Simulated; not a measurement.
# Ta2S6Ag2Se, r2SCAN: a self-consistent calculation at fixed positions

Program: an electronic-structure code (development build), plane waves with its own PAW datasets. The cell is a crystal's, with a point defect. It was generated, and needn't be a real material.

## Input

Lengths are in Å, energies in eV and positions fractional. Keys for the starting density, mixing and convergence are left out.

```yaml
crystal:
  lattice:
    - [3.514868, -0.001681, 0.055236]
    - [1.760934, -7.183946, -0.055157]
    - [-0.126796, -0.091231, -8.149303]
  atoms:
    - { symbol: Ta, position: [0.294537, 0.479174, 0.728478] }
    - { symbol: Ta, position: [0.742253, 0.55765, 0.248166] }
    - { symbol: S, position: [0.878163, 0.217257, 0.78185] }
    - { symbol: S, position: [0.035962, 0.790445, 0.225515] }
    - { symbol: Ag, position: [0.990853, 0.988123, 0.517043] }
    - { symbol: Ag, position: [0.96931, 0.987254, 0.992781] }
    - { symbol: S, position: [0.64342, 0.650302, 0.56866] }
    - { symbol: S, position: [0.341833, 0.326422, 0.069736] }
    - { symbol: S, position: [0.322654, 0.370337, 0.419341] }
    - { symbol: S, position: [0.65957, 0.674279, 0.936953] }
    - { symbol: Se, position: [0.649342, 0.906573, 0.775165] }
kpoints:
  mp_grid: { grid: [5, 3, 3], shift: [0.0, 0.5, 0.5] }
magnetization:
  spin_polarized: true
scf:
  occupations: { method: methfessel_paxton, width: 0.0388 }
hamiltonian:
  pseudopotentials: { kind: paw }
  xc: r2scan
total_charge: 1
basis:
  ecutwfc: 500
```

## Result

- Free energy: -46022.2010 eV per cell, -4183.8365 eV per atom (its zero depends on the PAW datasets)
- Energy extrapolated to zero smearing: -46022.2010 eV per cell
- Valence electrons: 115
- k-points at the start of the run: 23
- Spin: collinear, with every site's spin moment under 0.01 μB

Electrons near each atom are the smooth valence density's integral over a sphere (radii in Å: Ta 1.40, S 1.32, Ag 1.40, Se 1.40). The spheres may overlap, only waves up to 11 Å⁻¹ are summed, and the values aren't ionic charges.

| Atom | Electrons |
|---|---|
| Ta 1 | 10.92 |
| Ta 2 | 11.03 |
| S 3 | 5.42 |
| S 4 | 5.61 |
| Ag 5 | 17.87 |
| Ag 6 | 18.36 |
| S 7 | 5.48 |
| S 8 | 5.11 |
| S 9 | 5.31 |
| S 10 | 5.49 |
| Se 11 | 15.48 |

Long-wave Fourier components of the smooth valence density, as its integral over the cell times exp(-iG·r), in electrons:

| h k l | d, Å | Re | Im |
|---|---|---|---|
| 0 0 1 | 8.145 | 3.14 | 16.8 |
| 0 1 0 | 7.182 | 16.5 | 13.6 |
| 0 1 1 | 5.449 | 4.27 | 14.7 |
| 0 1 -1 | 5.327 | 5.41 | -12.8 |
| 0 0 2 | 4.072 | 3.10 | 0.05 |
| 0 2 0 | 3.591 | 34.6 | 12.8 |
| 0 1 2 | 3.578 | 26.5 | -2.09 |
| 0 1 -2 | 3.508 | 26.6 | -8.50 |
| 1 1 0 | 3.414 | 13.7 | 10.9 |
| 1 0 0 | 3.412 | 16.5 | 14.2 |
| 0 2 1 | 3.314 | -13.4 | 9.16 |
| 0 2 -1 | 3.259 | 6.91 | -6.15 |
| 1 0 -1 | 3.188 | 2.12 | 11.7 |
| 1 1 -1 | 3.177 | 6.26 | 5.59 |

This state isn't known to be the ground state.
